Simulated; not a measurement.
# HgSnCu2Se4, r2SCAN +U: a self-consistent calculation at fixed positions

Program: an electronic-structure code (development build), plane waves with its own PAW datasets. The cell is a known structure type with other elements put in, then strained and with its atoms displaced. It was generated, and needn't be a real material.

## Input

Lengths are in Å, energies in eV and positions fractional. Keys for the starting density, mixing and convergence are left out.

```yaml
crystal:
  lattice:
    - [0.055861, 5.93097, -0.084095]
    - [5.7786, 0.055861, 0.10342]
    - [2.816587, 3.075253, -5.538136]
  atoms:
    - { symbol: Hg, position: [0.030328, 0.012528, 0.030963] }
    - { symbol: Sn, position: [0.550206, 0.463418, 0.959911] }
    - { symbol: Cu, position: [0.255444, 0.682337, 0.462265] }
    - { symbol: Cu, position: [0.780256, 0.286037, 0.455278] }
    - { symbol: Se, position: [0.616462, 0.580782, 0.25392] }
    - { symbol: Se, position: [0.463747, 0.880994, 0.699645] }
    - { symbol: Se, position: [0.151727, 0.167823, 0.235843] }
    - { symbol: Se, position: [0.903337, 0.424529, 0.727394] }
kpoints:
  mp_grid: { grid: [4, 4, 3], shift: [0.0, 0.5, 0.5] }
magnetization:
  spin_polarized: true
scf:
  occupations: { method: fermi_dirac }
hamiltonian:
  pseudopotentials: { kind: paw }
  xc: r2scan
  hubbard:
    projectors: all-electron-ortho-atomic
    sites: [{ species: Cu, l: d, u_eff: 5.85 }]
    double_counting: amf
basis:
  ecutwfc: 500
```

## Result

- Free energy: -55039.8554 eV per cell, -6879.9819 eV per atom (its zero depends on the PAW datasets)
- Energy extrapolated to zero smearing: -55039.8536 eV per cell
- Valence electrons: 136
- k-points at the start of the run: 24
- Spin: collinear, with every site's spin moment under 0.01 μB

Electrons near each atom are the smooth valence density's integral over a sphere (radii in Å: Hg 1.40, Sn 1.40, Cu 1.40, Se 1.40). The spheres may overlap, only waves up to 11 Å⁻¹ are summed, and the values aren't ionic charges.

| Atom | Electrons |
|---|---|
| Hg 1 | 18.62 |
| Sn 2 | 12.86 |
| Cu 3 | 18.84 |
| Cu 4 | 18.69 |
| Se 5 | 15.30 |
| Se 6 | 15.03 |
| Se 7 | 15.42 |
| Se 8 | 15.83 |

Long-wave Fourier components of the smooth valence density, as the integral over the cell of the density times exp(-iG·r), in electrons:

| h k l | d, Å | Re | Im |
|---|---|---|---|
| 0 0 1 | 5.543 | -11.2 | -10.0 |
| 1 0 1 | 5.293 | -0.78 | -6.56 |
| 0 1 0 | 5.200 | -12.6 | -7.07 |
| 1 0 0 | 5.165 | 4.03 | 2.76 |
| 0 1 1 | 5.047 | 7.32 | -6.44 |
| 1 1 1 | 4.178 | -5.62 | -20.1 |
| 1 -1 0 | 4.096 | -5.86 | 2.90 |
| 1 -1 1 | 3.370 | 51.0 | -50.8 |
| 1 1 0 | 3.346 | 36.7 | -46.3 |
| 1 1 2 | 3.328 | 45.2 | 54.4 |
| 1 -1 -1 | 3.224 | 55.9 | 23.3 |
| 1 0 2 | 3.178 | 3.70 | -8.70 |
| 0 1 -1 | 3.166 | 20.7 | -4.82 |
| 1 0 -1 | 3.095 | 11.5 | 3.83 |

This state isn't known to be the ground state.
